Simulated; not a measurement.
# PClCs2, r2SCAN: a self-consistent calculation at fixed positions

Program: an electronic-structure code (development build), plane waves with its own PAW datasets. The cell is a known structure type with other elements put in, at an estimated volume. It was generated, and needn't be a real material.

## Input

Lengths are in Å, energies in eV and positions fractional. Keys for the starting density, mixing and convergence are left out.

```yaml
crystal:
  lattice:
    - [2.447677, 4.239496, 0.0]
    - [-2.447677, 4.239496, 0.0]
    - [-2.447677, 1.413162, 8.002121]
  atoms:
    - { symbol: P, position: [0.5, 0.0, 0.5] }
    - { symbol: Cl, position: [0.0, 0.0, 0.0] }
    - { symbol: Cs, position: [0.245, 0.51, 0.735] }
    - { symbol: Cs, position: [0.755, 0.49, 0.265] }
kpoints:
  mp_grid: { grid: [4, 5, 3], shift: [0.5, 0.5, 0.5] }
magnetization:
  spin_polarized: false
scf:
  occupations: { method: fermi_dirac, width: 0.1237 }
  lower_state_search: "off"
hamiltonian:
  pseudopotentials: { kind: paw }
  xc: r2scan
basis:
  ecutwfc: 500
```

## Result

- Free energy: -13217.1027 eV per cell, -3304.2757 eV per atom (its zero depends on the PAW datasets)
- Energy extrapolated to zero smearing: -13216.8972 eV per cell
- Valence electrons: 30
- k-points at the start of the run: 30
- Spin: not polarised

Electrons near each atom are the smooth valence density's integral over a sphere (radii in Å: P 1.39, Cl 1.28, Cs 1.40). The spheres may overlap, only waves up to 11 Å⁻¹ are summed, and the values aren't ionic charges.

| Atom | Electrons |
|---|---|
| P 1 | 4.06 |
| Cl 2 | 6.20 |
| Cs 3 | 6.69 |
| Cs 4 | 6.69 |

Long-wave Fourier components of the smooth valence density, as its integral over the cell times exp(-iG·r), in electrons:

| h k l | d, Å | Re | Im |
|---|---|---|---|
| 0 0 1 | 8.002 | 0.70 | 0.00 |
| 0 1 1 | 4.175 | 2.40 | 0.00 |
| 1 0 0 | 4.175 | 2.40 | 0.00 |
| 1 1 0 | 4.175 | 2.40 | 0.00 |
| 0 0 2 | 4.001 | -1.38 | 0.00 |
| 0 1 0 | 3.998 | -1.55 | 0.00 |
| 1 0 -1 | 3.998 | -1.55 | 0.00 |
| 1 1 1 | 3.998 | -1.55 | 0.00 |
| 0 1 2 | 3.463 | 14.3 | 0.00 |
| 1 0 1 | 3.463 | 14.3 | 0.00 |
| 1 1 -1 | 3.463 | 14.3 | 0.00 |
| 0 1 -1 | 3.178 | 2.94 | 0.00 |
| 1 0 -2 | 3.178 | 2.94 | 0.00 |
| 1 1 2 | 3.178 | 2.94 | 0.00 |

This state isn't known to be the ground state.
